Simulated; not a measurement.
# C4OH10, r2SCAN: a self-consistent calculation at fixed positions

Program: an electronic-structure code (development build), plane waves with its own PAW datasets. The system is an isolated atom, molecule or cluster in a periodic box.

## Input

Lengths are in Å, energies in eV and positions fractional. Keys for the starting density, mixing and convergence are left out.

```yaml
crystal:
  lattice:
    - [13.718386, 0.0, 0.0]
    - [0.0, 13.645318, 0.0]
    - [0.0, 0.0, 12.935055]
  atoms:
    - { symbol: C, position: [0.608151859, 0.578778283, 0.535557782] }
    - { symbol: O, position: [0.648535082, 0.503533696, 0.485447862] }
    - { symbol: C, position: [0.585138386, 0.420195492, 0.49843296] }
    - { symbol: C, position: [0.480161928, 0.432470532, 0.431944755] }
    - { symbol: C, position: [0.406334797, 0.456658642, 0.504059693] }
    - { symbol: H, position: [0.528109487, 0.595323005, 0.49793363] }
    - { symbol: H, position: [0.59362287, 0.573268917, 0.629563593] }
    - { symbol: H, position: [0.65071581, 0.648845443, 0.540598203] }
    - { symbol: H, position: [0.618250786, 0.351154557, 0.467364073] }
    - { symbol: H, position: [0.564490503, 0.42060674, 0.575354244] }
    - { symbol: H, position: [0.482586584, 0.361704348, 0.392181426] }
    - { symbol: H, position: [0.512689353, 0.48247805, 0.370436407] }
    - { symbol: H, position: [0.367374066, 0.396741272, 0.527466088] }
    - { symbol: H, position: [0.34928419, 0.496647001, 0.441034431] }
    - { symbol: H, position: [0.419582902, 0.506679052, 0.552986039] }
kpoints:
  mp_grid: { grid: [1, 1, 1], shift: [0.0, 0.0, 0.0] }
magnetization:
  spin_polarized: false
scf:
  occupations: { method: fermi_dirac }
  lower_state_search: "off"
hamiltonian:
  pseudopotentials: { kind: paw }
  xc: r2scan
basis:
  ecutwfc: 500
```

## Result

- Free energy: -1732.9022 eV per cell, -115.5268 eV per atom (its zero depends on the PAW datasets)
- Energy extrapolated to zero smearing: -1732.9022 eV per cell
- Valence electrons: 32
- k-points at the start of the run: 1
- Spin: not polarised

Electrons near each atom are the smooth valence density's integral over a sphere (radii in Å: C 1.06, O 0.95, H 0.66). The spheres may overlap, only waves up to 11 Å⁻¹ are summed, and the values aren't ionic charges.

| Atom | Electrons |
|---|---|
| C 1 | 4.72 |
| O 2 | 6.05 |
| C 3 | 4.63 |
| C 4 | 4.62 |
| C 5 | 4.88 |
| H 6 | 0.76 |
| H 7 | 0.75 |
| H 8 | 0.85 |
| H 9 | 0.85 |
| H 10 | 0.97 |
| H 11 | 0.88 |
| H 12 | 0.83 |
| H 13 | 0.97 |
| H 14 | 0.72 |
| H 15 | 1.08 |

Long-wave Fourier components of the smooth valence density, as its integral over the cell times exp(-iG·r), in electrons:

| h k l | d, Å | Re | Im |
|---|---|---|---|
| 1 0 0 | 13.718 | -24.9 | 7.12 |
| 0 1 0 | 13.645 | -28.1 | -3.41 |
| 0 0 1 | 12.935 | -29.6 | -1.27 |
| 1 1 0 | 9.674 | 20.0 | -2.77 |
| 1 -1 0 | 9.674 | 23.6 | -9.38 |
| 1 0 1 | 9.411 | 22.0 | -5.44 |
| 1 0 -1 | 9.411 | 23.7 | -8.10 |
| 0 1 1 | 9.387 | 24.2 | 4.28 |
| 0 1 -1 | 9.387 | 27.9 | 1.96 |
| 1 1 1 | 7.747 | -16.2 | 1.12 |
| 1 1 -1 | 7.747 | -20.7 | 4.45 |
| 1 -1 1 | 7.747 | -22.7 | 8.10 |
| 1 -1 -1 | 7.747 | -20.7 | 9.42 |
| 2 0 0 | 6.859 | 9.12 | -8.79 |

This state isn't known to be the ground state.
